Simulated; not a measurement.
# Yb4Rh4Al4, a composed functional: a self-consistent calculation at fixed positions

Program: an electronic-structure code (development build), plane waves with its own PAW datasets. The cell is strained, with displaced atoms. It was generated, and needn't be a real material.

## Input

Lengths are in Å, energies in eV and positions fractional. Keys for the starting density, mixing and convergence are left out.

```yaml
crystal:
  lattice:
    - [6.669102, 0.034879, -0.070426]
    - [0.021286, 4.106981, 0.029485]
    - [-0.082218, 0.056405, 7.966838]
  atoms:
    - { symbol: Yb, position: [0.010289, 0.271946, 0.646561] }
    - { symbol: Yb, position: [0.48282, 0.688256, 0.192416] }
    - { symbol: Yb, position: [0.578521, 0.256419, 0.843178] }
    - { symbol: Yb, position: [0.955063, 0.822414, 0.310765] }
    - { symbol: Rh, position: [0.255483, 0.243017, 0.366886] }
    - { symbol: Rh, position: [0.256313, 0.793852, 0.877022] }
    - { symbol: Rh, position: [0.781499, 0.227063, 0.106434] }
    - { symbol: Rh, position: [0.73451, 0.679238, 0.604298] }
    - { symbol: Al, position: [0.173974, 0.206773, 0.069585] }
    - { symbol: Al, position: [0.336985, 0.727443, 0.558114] }
    - { symbol: Al, position: [0.624126, 0.228263, 0.444596] }
    - { symbol: Al, position: [0.844609, 0.793213, 0.946585] }
kpoints:
  mp_grid: { grid: [3, 5, 3], shift: [0.5, 0.0, 0.0] }
magnetization:
  spin_polarized: false
scf:
  occupations: { method: fermi_dirac, width: 0.0284 }
  lower_state_search: standard
hamiltonian:
  pseudopotentials: { kind: paw }
  xc: { exchange: r2scan, correlation: pbe }
basis:
  ecutwfc: 500
```

## Result

- Free energy: -83041.0862 eV per cell, -6920.0905 eV per atom (its zero depends on the PAW datasets)
- Energy extrapolated to zero smearing: -83041.0728 eV per cell
- Valence electrons: 176
- k-points at the start of the run: 23
- Spin: not polarised

Electrons near each atom are the smooth valence density's integral over a sphere (radii in Å: Yb 1.40, Rh 1.40, Al 1.40). The spheres may overlap, only waves up to 11 Å⁻¹ are summed, and the values aren't ionic charges.

| Atom | Electrons |
|---|---|
| Yb 1 | 22.25 |
| Yb 2 | 22.20 |
| Yb 3 | 22.32 |
| Yb 4 | 22.30 |
| Rh 5 | 16.60 |
| Rh 6 | 16.36 |
| Rh 7 | 16.72 |
| Rh 8 | 16.57 |
| Al 9 | 2.38 |
| Al 10 | 2.21 |
| Al 11 | 2.40 |
| Al 12 | 2.47 |

Long-wave Fourier components of the smooth valence density, as its integral over the cell times exp(-iG·r), in electrons:

| h k l | d, Å | Re | Im |
|---|---|---|---|
| 0 0 1 | 7.965 | -1.04 | -6.31 |
| 1 0 0 | 6.668 | 1.73 | 11.9 |
| 1 0 -1 | 5.166 | -25.5 | 3.04 |
| 1 0 1 | 5.061 | -34.7 | 1.99 |
| 0 1 0 | 4.106 | -1.09 | -4.81 |
| 0 0 2 | 3.982 | -31.3 | 0.30 |
| 0 1 1 | 3.672 | 31.2 | -7.06 |
| 0 1 -1 | 3.629 | -23.1 | 5.26 |
| 1 1 0 | 3.513 | 18.4 | -10.6 |
| 1 -1 0 | 3.480 | 8.36 | 1.76 |
| 1 0 -2 | 3.451 | -29.1 | 11.9 |
| 1 0 2 | 3.388 | 33.4 | -8.48 |
| 2 0 0 | 3.334 | 11.7 | 0.26 |
| 1 -1 -1 | 3.216 | -44.9 | 21.9 |

This state isn't known to be the ground state.
